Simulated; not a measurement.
# O2GaLi, PBE: a self-consistent calculation at fixed positions

Program: an electronic-structure code (development build), plane waves with its own PAW datasets. The cell is strained, with displaced atoms. It was generated, and needn't be a real material.

## Input

Lengths are in Å, energies in eV and positions fractional. Keys for the starting density, mixing and convergence are left out.

```yaml
crystal:
  lattice:
    - [2.887089, 0.016686, -0.010844]
    - [-1.429094, 2.484624, 0.013164]
    - [-1.456688, 0.837452, 4.73666]
  atoms:
    - { symbol: O, position: [0.111545, 0.727133, 0.718784] }
    - { symbol: O, position: [0.758403, 0.249234, 0.291781] }
    - { symbol: Ga, position: [0.465703, 0.474434, 0.465191] }
    - { symbol: Li, position: [0.049326, 0.064022, 0.981252] }
kpoints:
  mp_grid: { grid: [7, 7, 4], shift: [0.5, 0.5, 0.5] }
magnetization:
  spin_polarized: false
scf:
  occupations: { method: fermi_dirac }
  lower_state_search: "off"
hamiltonian:
  pseudopotentials: { kind: paw }
  xc: pbe
basis:
  ecutwfc: 420
```

## Result

- Free energy: -5124.4899 eV per cell, -1281.1225 eV per atom (its zero depends on the PAW datasets)
- Energy extrapolated to zero smearing: -5124.4899 eV per cell
- Valence electrons: 28
- k-points at the start of the run: 98
- Spin: not polarised

Electrons near each atom are the smooth valence density's integral over a sphere (radii in Å: O 0.95, Ga 1.40, Li 1.40). The spheres may overlap, only waves up to 11 Å⁻¹ are summed, and the values aren't ionic charges.

| Atom | Electrons |
|---|---|
| O 1 | 5.79 |
| O 2 | 5.91 |
| Ga 3 | 13.68 |
| Li 4 | 3.51 |

Long-wave Fourier components of the smooth valence density, as the integral over the cell of the density times exp(-iG·r), in electrons:

| h k l | d, Å | Re | Im |
|---|---|---|---|
| 0 0 1 | 4.729 | -10.7 | -1.88 |
| 1 0 0 | 2.471 | -3.07 | -0.85 |
| 0 1 0 | 2.453 | -6.96 | -2.00 |
| 1 -1 -1 | 2.453 | -7.43 | 0.78 |
| 1 0 -1 | 2.370 | 2.75 | -3.88 |
| 0 0 2 | 2.364 | 2.05 | 4.19 |
| 0 1 1 | 2.356 | 1.72 | 2.15 |
| 1 -1 0 | 2.339 | 2.96 | -1.68 |
| 1 0 1 | 2.046 | 12.5 | 4.50 |
| 1 -1 -2 | 2.045 | 13.9 | -0.45 |
| 0 1 -1 | 2.033 | 14.5 | -0.51 |
| 1 0 -2 | 1.883 | -5.29 | 0.69 |
| 0 1 2 | 1.879 | -1.27 | -3.97 |
| 1 -1 1 | 1.861 | -1.93 | -0.51 |

This state isn't known to be the ground state.
